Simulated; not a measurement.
# Tm2B4Co6, PBE: a self-consistent calculation at fixed positions

Program: an electronic-structure code (development build), plane waves with its own PAW datasets. The cell matches entry 1510625 of the Crystallography Open Database, at 1.012 times its volume per atom.

## Input

Lengths are in Å, energies in eV and positions fractional. Keys for the starting density, mixing and convergence are left out.

```yaml
crystal:
  lattice:
    - [5.01125375, 0.0, 3.03125127]
    - [-2.50562688, 4.33987025, 0.0]
    - [5.01125375, 0.0, -3.03125127]
  atoms:
    - { symbol: Tm, position: [0.0, 0.0, 0.0], spin: 2.0 }
    - { symbol: Tm, position: [0.5, 0.0, 0.5], spin: 2.0 }
    - { symbol: B, position: [0.16665, 0.6667, 0.16665] }
    - { symbol: B, position: [0.66665, 0.6667, 0.66665] }
    - { symbol: B, position: [0.3333, 0.3333, 0.3333] }
    - { symbol: B, position: [0.8333, 0.3333, 0.8333] }
    - { symbol: Co, position: [0.0, 0.0, 0.5], spin: 3.0 }
    - { symbol: Co, position: [0.5, 0.0, 0.0], spin: 3.0 }
    - { symbol: Co, position: [0.0, 0.5, 0.5], spin: 3.0 }
    - { symbol: Co, position: [0.5, 0.5, 0.0], spin: 3.0 }
    - { symbol: Co, position: [0.25, 0.5, 0.75], spin: 3.0 }
    - { symbol: Co, position: [0.75, 0.5, 0.25], spin: 3.0 }
kpoints:
  mp_grid: { grid: [4, 4, 4], shift: [0.0, 0.0, 0.0] }
magnetization:
  spin_polarized: true
scf:
  occupations: { method: fermi_dirac }
hamiltonian:
  pseudopotentials: { kind: paw }
  xc: pbe
basis:
  ecutwfc: 420
```

## Result

- Free energy: -57208.9992 eV per cell, -4767.4166 eV per atom (its zero depends on the PAW datasets)
- Energy extrapolated to zero smearing: -57208.6913 eV per cell
- Valence electrons: 160
- k-points at the start of the run: 36 (the crystal's symmetry wasn't imposed)
- Spin: collinear
- Total spin moment of the cell: about 3.8 μB

Electrons near each atom are the smooth valence density's integral over a sphere (radii in Å: Tm 1.40, B 1.15, Co 1.39). The spheres may overlap, only waves up to 11 Å⁻¹ are summed, and the values aren't ionic charges. The spin moments are the program's own, from other spheres that don't overlap.

| Atom | Electrons | Spin moment, μB |
|---|---|---|
| Tm 1 | 20.92 | 1.55 |
| Tm 2 | 20.92 | 1.55 |
| B 3 | 2.96 | -0.01 |
| B 4 | 2.96 | -0.01 |
| B 5 | 2.96 | -0.01 |
| B 6 | 2.96 | -0.01 |
| Co 7 | 17.30 | 0.12 |
| Co 8 | 17.30 | 0.14 |
| Co 9 | 17.30 | 0.14 |
| Co 10 | 17.30 | 0.12 |
| Co 11 | 17.30 | 0.13 |
| Co 12 | 17.30 | 0.13 |

Long-wave Fourier components of the smooth valence density, as its integral over the cell times exp(-iG·r), in electrons:

| h k l | d, Å | Re | Im |
|---|---|---|---|
| 1 -1 1 | 4.340 | 4.08 | 0.00 |
| 1 0 1 | 4.340 | 4.09 | 0.00 |
| 0 1 0 | 4.340 | 4.09 | 0.00 |
| 1 0 -1 | 3.031 | -38.9 | 0.00 |
| 2 -1 2 | 2.506 | 8.87 | 0.00 |
| 1 -2 1 | 2.506 | 8.87 | 0.00 |
| 1 1 1 | 2.506 | 8.87 | 0.00 |
| 0 1 -2 | 2.485 | 48.4 | 0.00 |
| 2 -1 0 | 2.485 | 48.4 | 0.00 |
| 0 0 2 | 2.485 | 48.4 | 0.00 |
| 2 0 0 | 2.485 | 48.4 | 0.00 |
| 1 1 -1 | 2.485 | 48.4 | 0.00 |
| 1 -1 -1 | 2.485 | 48.4 | 0.00 |
| 2 -2 2 | 2.170 | 84.6 | 0.00 |

This state isn't known to be the ground state. An open f shell has many self-consistent states, and a run often ends in a higher one.
